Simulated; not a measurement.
# CS3GeH4, a composed functional: a self-consistent calculation at fixed positions

Program: an electronic-structure code (development build), plane waves with its own PAW datasets. The system is an isolated atom, molecule or cluster in a periodic box.

## Input

Lengths are in Å, energies in eV and positions fractional. Keys for the starting density, mixing and convergence are left out.

```yaml
crystal:
  lattice:
    - [14.001275, 0.0, 0.0]
    - [0.0, 12.856732, 0.0]
    - [0.0, 0.0, 11.908341]
  atoms:
    - { symbol: C, position: [0.616126664, 0.523825996, 0.434110774] }
    - { symbol: S, position: [0.542511571, 0.406890966, 0.387511338] }
    - { symbol: S, position: [0.540846002, 0.641073868, 0.439993425] }
    - { symbol: S, position: [0.451256369, 0.608981346, 0.558729725] }
    - { symbol: Ge, position: [0.414753353, 0.444917826, 0.494434634] }
    - { symbol: H, position: [0.670414499, 0.525865187, 0.39006394] }
    - { symbol: H, position: [0.641810633, 0.501516105, 0.522576323] }
    - { symbol: H, position: [0.329585501, 0.438645017, 0.441330763] }
    - { symbol: H, position: [0.415337317, 0.358926132, 0.612488662] }
kpoints:
  mp_grid: { grid: [1, 1, 1], shift: [0.0, 0.0, 0.0] }
magnetization:
  spin_polarized: false
scf:
  occupations: { method: methfessel_paxton, width: 0.0589 }
  lower_state_search: "off"
hamiltonian:
  pseudopotentials: { kind: paw }
  xc:
    exchange: { pbe: { weight: 1.0, kappa: 1.09, mu: 0.2497 } }
    correlation: pbe
basis:
  ecutwfc: 420
```

## Result

- Free energy: -7359.1166 eV per cell, -817.6796 eV per atom (its zero depends on the PAW datasets)
- Energy extrapolated to zero smearing: -7359.1166 eV per cell
- Valence electrons: 40
- k-points at the start of the run: 1
- Spin: not polarised

Electrons near each atom are the smooth valence density's integral over a sphere (radii in Å: C 1.06, S 1.32, Ge 1.40, H 0.66). The spheres may overlap, only waves up to 11 Å⁻¹ are summed, and the values aren't ionic charges.

| Atom | Electrons |
|---|---|
| C 1 | 4.42 |
| S 2 | 5.41 |
| S 3 | 5.73 |
| S 4 | 5.58 |
| Ge 5 | 13.39 |
| H 6 | 1.12 |
| H 7 | 0.81 |
| H 8 | 0.82 |
| H 9 | 0.59 |

Long-wave Fourier components of the smooth valence density, as its integral over the cell times exp(-iG·r), in electrons:

| h k l | d, Å | Re | Im |
|---|---|---|---|
| 1 0 0 | 14.001 | -33.8 | -2.88 |
| 0 1 0 | 12.857 | -32.8 | -0.08 |
| 0 0 1 | 11.908 | -35.3 | -5.93 |
| 1 1 0 | 9.470 | 24.8 | 2.33 |
| 1 -1 0 | 9.470 | 30.1 | 2.97 |
| 1 0 1 | 9.071 | 32.9 | 8.25 |
| 1 0 -1 | 9.071 | 26.5 | -1.49 |
| 0 1 1 | 8.736 | 28.0 | 4.86 |
| 0 1 -1 | 8.736 | 30.3 | -5.09 |
| 1 1 1 | 7.412 | -23.1 | -6.25 |
| 1 1 -1 | 7.412 | -20.2 | 1.00 |
| 1 -1 1 | 7.412 | -30.6 | -7.95 |
| 1 -1 -1 | 7.412 | -23.3 | 0.76 |
| 2 0 0 | 7.001 | 19.1 | 5.35 |

This state isn't known to be the ground state.
